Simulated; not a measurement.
# RbLaO2, PBE: a self-consistent calculation at fixed positions

Program: an electronic-structure code (development build), plane waves with its own PAW datasets. The cell is a known structure type with other elements put in, at an estimated volume. It was generated, and needn't be a real material.

## Input

Lengths are in Å, energies in eV and positions fractional. Keys for the starting density, mixing and convergence are left out.

```yaml
crystal:
  lattice:
    - [3.496009, 0.0, 0.0]
    - [-1.748004, 3.027636, 0.0]
    - [0.0, -2.018421, 6.563582]
  atoms:
    - { symbol: Rb, position: [0.0, 0.0, 0.0] }
    - { symbol: La, position: [0.5, 0.0, 0.5] }
    - { symbol: O, position: [0.223, 0.446, 0.669] }
    - { symbol: O, position: [0.777, 0.554, 0.331] }
kpoints:
  mp_grid: { grid: [6, 6, 3], shift: [0.0, 0.0, 0.0] }
magnetization:
  spin_polarized: false
scf:
  occupations: { method: fermi_dirac }
  lower_state_search: "off"
hamiltonian:
  pseudopotentials: { kind: paw }
  xc: pbe
basis:
  ecutwfc: 420
```

## Result

- Free energy: -10656.7882 eV per cell, -2664.1970 eV per atom (its zero depends on the PAW datasets)
- Energy extrapolated to zero smearing: -10656.7882 eV per cell
- Valence electrons: 32
- k-points at the start of the run: 34
- Spin: not polarised

Electrons near each atom are the smooth valence density's integral over a sphere (radii in Å: Rb 1.40, La 1.40, O 0.95). The spheres may overlap, only waves up to 11 Å⁻¹ are summed, and the values aren't ionic charges.

| Atom | Electrons |
|---|---|
| Rb 1 | 7.52 |
| La 2 | 8.62 |
| O 3 | 5.73 |
| O 4 | 5.73 |

Long-wave Fourier components of the smooth valence density, as its integral over the cell times exp(-iG·r), in electrons:

| h k l | d, Å | Re | Im |
|---|---|---|---|
| 0 0 1 | 6.564 | -7.02 | 0.00 |
| 0 0 2 | 3.282 | 4.19 | 0.00 |
| 0 1 -1 | 2.993 | 1.63 | 0.00 |
| 1 0 0 | 2.993 | 1.63 | 0.00 |
| 1 -1 0 | 2.993 | 1.63 | 0.00 |
| 0 1 0 | 2.894 | -0.61 | 0.00 |
| 1 0 -1 | 2.894 | -0.61 | 0.00 |
| 1 -1 1 | 2.894 | -0.61 | 0.00 |
| 0 1 -2 | 2.579 | 12.9 | 0.00 |
| 1 0 1 | 2.579 | 12.9 | 0.00 |
| 1 -1 -1 | 2.579 | 12.9 | 0.00 |
| 0 1 1 | 2.400 | 5.96 | 0.00 |
| 1 -1 2 | 2.400 | 5.96 | 0.00 |
| 1 0 -2 | 2.400 | 5.96 | 0.00 |

This state isn't known to be the ground state.
